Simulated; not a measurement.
# NLi5SeNa, a composed functional: a self-consistent calculation at fixed positions

Program: an electronic-structure code (development build), plane waves with its own PAW datasets. The cell is a crystal's, with a point defect. It was generated, and needn't be a real material.

## Input

Lengths are in Å, energies in eV and positions fractional. Keys for the starting density, mixing and convergence are left out.

```yaml
crystal:
  lattice:
    - [4.219246, 0.038055, 0.028547]
    - [0.038055, 4.057882, -0.034603]
    - [0.039627, -0.048033, 5.90308]
  atoms:
    - { symbol: "N", position: [0.485767, 0.508243, 0.974148] }
    - { symbol: Li, position: [0.51292, 0.979098, 0.210681] }
    - { symbol: Li, position: [0.981824, 0.561767, 0.245726] }
    - { symbol: Li, position: [0.494136, 0.978178, 0.749851] }
    - { symbol: Li, position: [0.007514, 0.412565, 0.752687] }
    - { symbol: Se, position: [0.043485, 0.970929, 0.555624] }
    - { symbol: Li, position: [0.982958, 0.990566, 0.996953] }
    - { symbol: Na, position: [0.489487, 0.577664, 0.486178] }
kpoints:
  mp_grid: { grid: [4, 5, 3], shift: [0.5, 0.0, 0.5] }
magnetization:
  spin_polarized: false
scf:
  occupations: { method: fermi_dirac }
  lower_state_search: "off"
hamiltonian:
  pseudopotentials: { kind: paw }
  xc: { exchange: { rpw86: 0.62, slater: 0.38 }, correlation: pbe }
basis:
  ecutwfc: 420
```

## Result

- Free energy: -8320.6078 eV per cell, -1040.0760 eV per atom (its zero depends on the PAW datasets)
- Energy extrapolated to zero smearing: -8320.5670 eV per cell
- Valence electrons: 45
- k-points at the start of the run: 30
- Spin: not polarised

Electrons near each atom are the smooth valence density's integral over a sphere (radii in Å: N 1.02, Li 1.40, Se 1.40, Na 1.40). The spheres may overlap, only waves up to 11 Å⁻¹ are summed, and the values aren't ionic charges.

| Atom | Electrons |
|---|---|
| N 1 | 4.43 |
| Li 2 | 2.79 |
| Li 3 | 2.82 |
| Li 4 | 3.18 |
| Li 5 | 3.25 |
| Se 6 | 15.29 |
| Li 7 | 2.76 |
| Na 8 | 8.63 |

Long-wave Fourier components of the smooth valence density, as its integral over the cell times exp(-iG·r), in electrons:

| h k l | d, Å | Re | Im |
|---|---|---|---|
| 0 0 1 | 5.902 | -13.6 | 5.12 |
| 1 0 0 | 4.218 | 2.96 | -3.92 |
| 0 1 0 | 4.057 | 4.42 | 6.39 |
| 1 0 1 | 3.454 | -4.34 | 7.31 |
| 1 0 -1 | 3.410 | -7.67 | -0.48 |
| 0 1 -1 | 3.370 | -7.39 | -9.00 |
| 0 1 1 | 3.317 | -4.76 | -0.74 |
| 1 1 0 | 2.952 | 15.0 | -4.07 |
| 0 0 2 | 2.951 | 12.6 | -5.68 |
| 1 -1 0 | 2.897 | 13.5 | -0.03 |
| 1 1 -1 | 2.643 | -12.6 | 0.28 |
| 1 1 1 | 2.637 | -9.32 | 7.27 |
| 1 -1 1 | 2.623 | -9.48 | 4.50 |
| 1 -1 -1 | 2.579 | -9.58 | -1.61 |

This state isn't known to be the ground state.
